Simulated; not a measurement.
# TiC4O5, r2SCAN: a self-consistent calculation at fixed positions

Program: an electronic-structure code (development build), plane waves with its own PAW datasets. The system is an isolated atom, molecule or cluster in a periodic box.

## Input

Lengths are in Å, energies in eV and positions fractional. Keys for the starting density, mixing and convergence are left out.

```yaml
crystal:
  lattice:
    - [13.212922, 0.0, 0.0]
    - [0.0, 13.218349, 0.0]
    - [0.0, 0.0, 13.989723]
  atoms:
    - { symbol: Ti, position: [0.434520296, 0.43275843, 0.492538793], spin: 1 }
    - { symbol: C, position: [0.340521112, 0.43923416, 0.355039672] }
    - { symbol: O, position: [0.30192629, 0.436951635, 0.28516136] }
    - { symbol: C, position: [0.353952971, 0.438066111, 0.644048861] }
    - { symbol: O, position: [0.312662727, 0.435005577, 0.71483864] }
    - { symbol: C, position: [0.613678033, 0.422348219, 0.487343475] }
    - { symbol: O, position: [0.69807371, 0.420161119, 0.479453073] }
    - { symbol: C, position: [0.440776184, 0.610820879, 0.4972431] }
    - { symbol: O, position: [0.445331356, 0.698197669, 0.497465232] }
    - { symbol: O, position: [0.434596077, 0.301802331, 0.493241808] }
kpoints:
  mp_grid: { grid: [1, 1, 1], shift: [0.0, 0.0, 0.0] }
magnetization:
  spin_polarized: true
scf:
  occupations: { method: fermi_dirac }
hamiltonian:
  pseudopotentials: { kind: paw }
  xc: r2scan
basis:
  ecutwfc: 500
```

## Result

- Free energy: -6346.9436 eV per cell, -634.6944 eV per atom (its zero depends on the PAW datasets)
- Energy extrapolated to zero smearing: -6346.9391 eV per cell
- Valence electrons: 58
- k-points at the start of the run: 1
- Spin: collinear
- Total spin moment of the cell: about 2.0 μB

Electrons near each atom are the smooth valence density's integral over a sphere (radii in Å: Ti 1.40, C 1.06, O 0.95). The spheres may overlap, only waves up to 11 Å⁻¹ are summed, and the values aren't ionic charges. The spin moments are the program's own, from other spheres that don't overlap.

| Atom | Electrons | Spin moment, μB |
|---|---|---|
| Ti 1 | 11.42 | 0.52 |
| C 2 | 4.97 | 0.01 |
| O 3 | 6.07 | 0.04 |
| C 4 | 4.79 | 0.01 |
| O 5 | 6.01 | 0.04 |
| C 6 | 4.84 | 0.01 |
| O 7 | 6.03 | 0.03 |
| C 8 | 4.67 | 0.02 |
| O 9 | 5.96 | 0.04 |
| O 10 | 5.58 | -0.09 |

Long-wave Fourier components of the smooth valence density, as its integral over the cell times exp(-iG·r), in electrons:

| h k l | d, Å | Re | Im |
|---|---|---|---|
| 0 0 1 | 13.990 | -44.4 | -2.04 |
| 0 1 0 | 13.218 | -43.7 | -14.7 |
| 1 0 0 | 13.213 | -38.6 | -19.7 |
| 0 1 1 | 9.608 | 30.9 | 11.3 |
| 0 1 -1 | 9.608 | 32.4 | 8.06 |
| 1 0 1 | 9.606 | 33.1 | 9.21 |
| 1 0 -1 | 9.606 | 32.6 | 7.66 |
| 1 1 0 | 9.345 | 23.0 | 22.6 |
| 1 -1 0 | 9.345 | 31.3 | 7.64 |
| 1 1 1 | 7.771 | -22.1 | -11.2 |
| 1 1 -1 | 7.771 | -22.2 | -9.74 |
| 1 -1 1 | 7.771 | -22.6 | 0.21 |
| 1 -1 -1 | 7.771 | -21.6 | 0.67 |
| 0 0 2 | 6.995 | 22.7 | 3.79 |

This state isn't known to be the ground state.
